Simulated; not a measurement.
# Yb2VSn4, PBE: a self-consistent calculation at fixed positions

Program: an electronic-structure code (development build), plane waves with its own PAW datasets. The cell is a known structure type with other elements put in, then strained and with its atoms displaced. It was generated, and needn't be a real material.

## Input

Lengths are in Å, energies in eV and positions fractional. Keys for the starting density, mixing and convergence are left out.

```yaml
crystal:
  lattice:
    - [0.014283, 4.599424, -0.003314]
    - [4.530712, 0.014283, -0.016882]
    - [2.300209, 2.312293, -7.43866]
  atoms:
    - { symbol: Yb, position: [0.36643, 0.369246, 0.271545] }
    - { symbol: Yb, position: [0.59506, 0.660659, 0.711535] }
    - { symbol: V, position: [0.008401, 0.973305, 0.015612] }
    - { symbol: Sn, position: [0.482872, 0.020299, 0.015693] }
    - { symbol: Sn, position: [0.037019, 0.491551, 0.978067] }
    - { symbol: Sn, position: [0.145636, 0.166519, 0.687602] }
    - { symbol: Sn, position: [0.80273, 0.854351, 0.326567] }
kpoints:
  mp_grid: { grid: [4, 4, 3], shift: [0.0, 0.5, 0.5] }
magnetization:
  spin_polarized: false
scf:
  occupations: { method: fermi_dirac }
  lower_state_search: "off"
hamiltonian:
  pseudopotentials: { kind: paw }
  xc: pbe
basis:
  ecutwfc: 420
```

## Result

- Free energy: -54596.2696 eV per cell, -7799.4671 eV per atom (its zero depends on the PAW datasets)
- Energy extrapolated to zero smearing: -54596.1948 eV per cell
- Valence electrons: 117
- k-points at the start of the run: 24
- Spin: not polarised

Electrons near each atom are the smooth valence density's integral over a sphere (radii in Å: Yb 1.40, V 1.40, Sn 1.40). The spheres may overlap, only waves up to 11 Å⁻¹ are summed, and the values aren't ionic charges.

| Atom | Electrons |
|---|---|
| Yb 1 | 22.14 |
| Yb 2 | 22.19 |
| V 3 | 13.62 |
| Sn 4 | 12.83 |
| Sn 5 | 12.84 |
| Sn 6 | 12.44 |
| Sn 7 | 12.53 |

Long-wave Fourier components of the smooth valence density, as its integral over the cell times exp(-iG·r), in electrons:

| h k l | d, Å | Re | Im |
|---|---|---|---|
| 0 0 1 | 7.428 | 18.0 | -0.67 |
| 1 0 1 | 4.395 | 3.46 | -4.69 |
| 1 0 0 | 4.392 | -9.16 | -6.08 |
| 0 1 1 | 4.343 | -4.74 | -3.72 |
| 0 1 0 | 4.325 | -1.75 | 1.37 |
| 0 0 2 | 3.714 | -17.8 | -3.76 |
| 1 0 2 | 3.373 | 23.6 | 5.09 |
| 1 0 -1 | 3.368 | 18.7 | -6.49 |
| 0 1 2 | 3.355 | 21.6 | -2.85 |
| 0 1 -1 | 3.330 | 22.0 | -1.29 |
| 1 1 1 | 3.238 | 43.0 | 5.19 |
| 1 -1 0 | 3.218 | 41.6 | 9.52 |
| 1 1 2 | 2.975 | -23.7 | -1.12 |
| 1 1 0 | 2.961 | -17.2 | 1.78 |

This state isn't known to be the ground state.
